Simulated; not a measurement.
# LaRh3Si, PBE: a self-consistent calculation at fixed positions

Program: an electronic-structure code (development build), plane waves with its own PAW datasets. The cell is a known structure type with other elements put in, then strained and with its atoms displaced. It was generated, and needn't be a real material.

## Input

Lengths are in Å, energies in eV and positions fractional. Keys for the starting density, mixing and convergence are left out.

```yaml
crystal:
  lattice:
    - [4.414787, -0.004852, 0.013495]
    - [-0.004852, 4.415353, 0.012319]
    - [0.013495, 0.012319, 4.430289]
  atoms:
    - { symbol: La, position: [0.009886, 0.039627, 0.97475] }
    - { symbol: Rh, position: [0.021353, 0.495461, 0.497663] }
    - { symbol: Rh, position: [0.511493, 0.990625, 0.485946] }
    - { symbol: Rh, position: [0.544794, 0.517207, 0.987893] }
    - { symbol: Si, position: [0.484841, 0.480274, 0.474015] }
kpoints:
  mp_grid: { grid: [4, 4, 4], shift: [0.0, 0.0, 0.5] }
magnetization:
  spin_polarized: false
scf:
  occupations: { method: fermi_dirac }
  lower_state_search: "off"
hamiltonian:
  pseudopotentials: { kind: paw }
  xc: pbe
basis:
  ecutwfc: 420
```

## Result

- Free energy: -26097.2949 eV per cell, -5219.4590 eV per atom (its zero depends on the PAW datasets)
- Energy extrapolated to zero smearing: -26097.2871 eV per cell
- Valence electrons: 66
- k-points at the start of the run: 32
- Spin: not polarised

Electrons near each atom are the smooth valence density's integral over a sphere (radii in Å: La 1.40, Rh 1.40, Si 1.40). The spheres may overlap, only waves up to 11 Å⁻¹ are summed, and the values aren't ionic charges.

| Atom | Electrons |
|---|---|
| La 1 | 8.27 |
| Rh 2 | 16.57 |
| Rh 3 | 16.51 |
| Rh 4 | 16.50 |
| Si 5 | 5.23 |

Long-wave Fourier components of the smooth valence density, as its integral over the cell times exp(-iG·r), in electrons:

| h k l | d, Å | Re | Im |
|---|---|---|---|
| 0 0 1 | 4.430 | -9.28 | 0.31 |
| 0 1 0 | 4.415 | -9.35 | -0.05 |
| 1 0 0 | 4.415 | -8.78 | 2.29 |
| 1 0 1 | 3.137 | -5.39 | 4.59 |
| 0 1 1 | 3.136 | -5.58 | -0.81 |
| 1 -1 0 | 3.125 | -5.64 | 2.15 |
| 0 1 -1 | 3.119 | -5.81 | 0.76 |
| 1 1 0 | 3.118 | -6.64 | -3.88 |
| 1 0 -1 | 3.118 | -5.07 | 2.78 |
| 1 1 1 | 2.560 | 29.4 | -3.72 |
| 1 -1 1 | 2.554 | 29.5 | -1.82 |
| 1 -1 -1 | 2.553 | 29.2 | -5.72 |
| 1 1 -1 | 2.540 | 28.3 | -7.47 |
| 0 0 2 | 2.215 | 25.1 | 3.46 |

This state isn't known to be the ground state.
